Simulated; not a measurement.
# Rb2Re2O8, r2SCAN: a self-consistent calculation at fixed positions

Program: an electronic-structure code (development build), plane waves with its own PAW datasets. The cell is a known structure type with other elements put in, at an estimated volume. It was generated, and needn't be a real material.

## Input

Lengths are in Å, energies in eV and positions fractional. Keys for the starting density, mixing and convergence are left out.

```yaml
crystal:
  lattice:
    - [0.0, 5.913177, 0.0]
    - [5.913177, 0.0, 0.0]
    - [2.956589, 2.956589, -6.614798]
  atoms:
    - { symbol: Rb, position: [0.125, 0.375, 0.25] }
    - { symbol: Rb, position: [0.875, 0.625, 0.75] }
    - { symbol: Re, position: [0.375, 0.125, 0.75] }
    - { symbol: Re, position: [0.625, 0.875, 0.25] }
    - { symbol: O, position: [0.4143, 0.2689, 0.9052] }
    - { symbol: O, position: [0.7689, 0.6805, 0.4052] }
    - { symbol: O, position: [0.1805, 0.8259, 0.9052] }
    - { symbol: O, position: [0.3259, 0.9143, 0.4052] }
    - { symbol: O, position: [0.5857, 0.7311, 0.0948] }
    - { symbol: O, position: [0.2311, 0.3195, 0.5948] }
    - { symbol: O, position: [0.8195, 0.1741, 0.0948] }
    - { symbol: O, position: [0.6741, 0.0857, 0.5948] }
kpoints:
  mp_grid: { grid: [4, 4, 3], shift: [0.0, 0.0, 0.0] }
magnetization:
  spin_polarized: false
scf:
  occupations: { method: fermi_dirac }
  lower_state_search: "off"
hamiltonian:
  pseudopotentials: { kind: paw }
  xc: r2scan
basis:
  ecutwfc: 500
```

## Result

- Free energy: -32869.0341 eV per cell, -2739.0862 eV per atom (its zero depends on the PAW datasets)
- Energy extrapolated to zero smearing: -32869.0341 eV per cell
- Valence electrons: 96
- k-points at the start of the run: 26
- Spin: not polarised

Electrons near each atom are the smooth valence density's integral over a sphere (radii in Å: Rb 1.40, Re 1.40, O 0.95). The spheres may overlap, only waves up to 11 Å⁻¹ are summed, and the values aren't ionic charges.

| Atom | Electrons |
|---|---|
| Rb 1 | 7.46 |
| Rb 2 | 7.46 |
| Re 3 | 14.82 |
| Re 4 | 14.82 |
| O 5 | 5.67 |
| O 6 | 5.67 |
| O 7 | 5.67 |
| O 8 | 5.67 |
| O 9 | 5.67 |
| O 10 | 5.67 |
| O 11 | 5.67 |
| O 12 | 5.67 |

Long-wave Fourier components of the smooth valence density, as its integral over the cell times exp(-iG·r), in electrons:

| h k l | d, Å | Re | Im |
|---|---|---|---|
| 0 1 0 | 5.399 | 15.7 | 0.00 |
| 1 0 0 | 5.399 | -15.7 | 0.00 |
| 0 1 1 | 5.399 | 15.7 | 0.00 |
| 1 0 1 | 5.399 | 15.7 | 0.00 |
| 0 1 2 | 3.535 | -15.0 | 0.00 |
| 0 1 -1 | 3.535 | -15.0 | 0.00 |
| 1 0 2 | 3.535 | 15.0 | 0.00 |
| 1 0 -1 | 3.535 | -15.0 | 0.00 |
| 1 1 0 | 3.534 | -31.2 | 0.00 |
| 1 1 2 | 3.534 | 31.2 | 0.00 |
| 1 -1 1 | 3.534 | 31.2 | 0.00 |
| 1 -1 -1 | 3.534 | -31.2 | 0.00 |
| 0 0 2 | 3.307 | -12.8 | 0.00 |
| 0 2 1 | 2.957 | 9.15 | 0.00 |

This state isn't known to be the ground state.
